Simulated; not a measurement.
# Ru2Ga2, r2SCAN: a self-consistent calculation at fixed positions

Program: an electronic-structure code (development build), plane waves with its own PAW datasets. The cell is a known structure type with other elements put in, then strained and with its atoms displaced. It was generated, and needn't be a real material.

## Input

Lengths are in Å, energies in eV and positions fractional. Keys for the starting density, mixing and convergence are left out.

```yaml
crystal:
  lattice:
    - [4.504617, 0.008009, 0.057834]
    - [0.004965, 2.743441, -0.036202]
    - [0.062498, -0.063104, 4.888247]
  atoms:
    - { symbol: Ru, position: [0.213179, 0.444263, 0.652805] }
    - { symbol: Ru, position: [0.784641, 0.508445, 0.332004] }
    - { symbol: Ga, position: [0.268979, 0.025751, 0.15791] }
    - { symbol: Ga, position: [0.706392, 0.004297, 0.804589] }
kpoints:
  mp_grid: { grid: [4, 7, 4], shift: [0.0, 0.5, 0.0] }
magnetization:
  spin_polarized: false
scf:
  occupations: { method: cold, width: 0.0452 }
  lower_state_search: "off"
hamiltonian:
  pseudopotentials: { kind: paw }
  xc: r2scan
basis:
  ecutwfc: 500
```

## Result

- Free energy: -19361.6342 eV per cell, -4840.4086 eV per atom (its zero depends on the PAW datasets)
- Energy extrapolated to zero smearing: -19361.6339 eV per cell
- Valence electrons: 58
- k-points at the start of the run: 58
- Spin: not polarised

Electrons near each atom are the smooth valence density's integral over a sphere (radii in Å: Ru 1.40, Ga 1.40). The spheres may overlap, only waves up to 11 Å⁻¹ are summed, and the values aren't ionic charges.

| Atom | Electrons |
|---|---|
| Ru 1 | 15.16 |
| Ru 2 | 15.16 |
| Ga 3 | 12.23 |
| Ga 4 | 12.25 |

Long-wave Fourier components of the smooth valence density, as the integral over the cell of the density times exp(-iG·r), in electrons:

| h k l | d, Å | Re | Im |
|---|---|---|---|
| 0 0 1 | 4.886 | -4.18 | 0.49 |
| 1 0 0 | 4.503 | 1.43 | -0.29 |
| 1 0 1 | 3.355 | -3.22 | -2.80 |
| 1 0 -1 | 3.270 | -4.57 | 0.20 |
| 0 1 0 | 2.743 | -0.03 | -4.24 |
| 0 0 2 | 2.443 | -16.0 | -2.89 |
| 0 1 -1 | 2.419 | 13.2 | -1.15 |
| 0 1 1 | 2.365 | 16.1 | 2.14 |
| 1 1 0 | 2.347 | -10.1 | -0.87 |
| 1 -1 0 | 2.338 | -2.33 | -0.30 |
| 2 0 0 | 2.252 | -26.2 | -2.32 |
| 1 0 2 | 2.171 | -22.0 | -4.31 |
| 1 -1 1 | 2.139 | -23.8 | -2.93 |
| 1 0 -2 | 2.125 | 22.7 | -2.92 |

This state isn't known to be the ground state.
